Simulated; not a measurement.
# Al12Zr4Ga, r2SCAN: a self-consistent calculation at fixed positions

Program: an electronic-structure code (development build), plane waves with its own PAW datasets. The cell is a crystal's, with a point defect. It was generated, and needn't be a real material.

## Input

Lengths are in Å, energies in eV and positions fractional. Keys for the starting density, mixing and convergence are left out.

```yaml
crystal:
  lattice:
    - [-0.001408, 8.457174, -0.091192]
    - [4.23333, -0.000704, 0.058979]
    - [1.989579, -2.016124, -9.123266]
  atoms:
    - { symbol: Al, position: [0.225631, 0.977933, 0.989068] }
    - { symbol: Al, position: [0.753027, 0.02271, 0.983492] }
    - { symbol: Al, position: [0.009618, 0.529533, 0.003973] }
    - { symbol: Al, position: [0.490309, 0.540383, 0.998573] }
    - { symbol: Al, position: [0.642102, 0.263663, 0.504924] }
    - { symbol: Al, position: [0.148599, 0.273507, 0.505125] }
    - { symbol: Al, position: [0.864151, 0.766432, 0.492889] }
    - { symbol: Al, position: [0.353134, 0.733056, 0.485471] }
    - { symbol: Al, position: [0.308409, 0.364883, 0.23953] }
    - { symbol: Al, position: [0.815924, 0.379065, 0.253396] }
    - { symbol: Al, position: [0.199067, 0.648998, 0.751366] }
    - { symbol: Al, position: [0.693854, 0.584288, 0.757827] }
    - { symbol: Zr, position: [0.949975, 0.14711, 0.758866] }
    - { symbol: Zr, position: [0.430682, 0.106537, 0.773713] }
    - { symbol: Zr, position: [0.55595, 0.857839, 0.236811] }
    - { symbol: Zr, position: [0.073241, 0.868689, 0.235221] }
    - { symbol: Ga, position: [0.745565, 0.416886, 0.056761] }
kpoints:
  mp_grid: { grid: [2, 4, 2], shift: [0.5, 0.0, 0.0] }
magnetization:
  spin_polarized: false
scf:
  occupations: { method: fermi_dirac, width: 0.1121 }
  lower_state_search: "off"
hamiltonian:
  pseudopotentials: { kind: paw }
  xc: r2scan
basis:
  ecutwfc: 500
```

## Result

- Free energy: -27052.6217 eV per cell, -1591.3307 eV per atom (its zero depends on the PAW datasets)
- Energy extrapolated to zero smearing: -27052.4788 eV per cell
- Valence electrons: 97
- k-points at the start of the run: 8
- Spin: not polarised

Electrons near each atom are the smooth valence density's integral over a sphere (radii in Å: Al 1.40, Zr 1.40, Ga 1.40). The spheres may overlap, only waves up to 11 Å⁻¹ are summed, and the values aren't ionic charges.

| Atom | Electrons |
|---|---|
| Al 1 | 2.12 |
| Al 2 | 2.69 |
| Al 3 | 2.17 |
| Al 4 | 2.34 |
| Al 5 | 1.84 |
| Al 6 | 1.91 |
| Al 7 | 1.85 |
| Al 8 | 1.90 |
| Al 9 | 2.01 |
| Al 10 | 2.80 |
| Al 11 | 2.03 |
| Al 12 | 1.97 |
| Zr 13 | 9.97 |
| Zr 14 | 9.99 |
| Zr 15 | 9.92 |
| Zr 16 | 10.01 |
| Ga 17 | 13.31 |

Long-wave Fourier components of the smooth valence density, as its integral over the cell times exp(-iG·r), in electrons:

| h k l | d, Å | Re | Im |
|---|---|---|---|
| 0 0 1 | 9.171 | 16.0 | -4.13 |
| 1 0 0 | 8.279 | 0.18 | 9.42 |
| 1 0 -1 | 6.886 | -4.96 | 9.46 |
| 1 0 1 | 5.602 | 3.09 | 11.0 |
| 0 0 2 | 4.586 | -19.4 | -5.89 |
| 1 0 -2 | 4.412 | -7.53 | 11.0 |
| 0 1 0 | 4.149 | 8.49 | -4.12 |
| 2 0 0 | 4.139 | 7.04 | -1.41 |
| 2 0 -1 | 4.101 | 12.1 | -4.71 |
| 0 1 1 | 4.099 | 12.0 | -0.42 |
| 1 1 0 | 3.771 | 5.77 | -12.4 |
| 1 -1 -1 | 3.751 | -1.63 | -9.99 |
| 1 0 2 | 3.703 | 6.55 | 7.84 |
| 1 -1 0 | 3.651 | -6.27 | -8.69 |

This state isn't known to be the ground state.
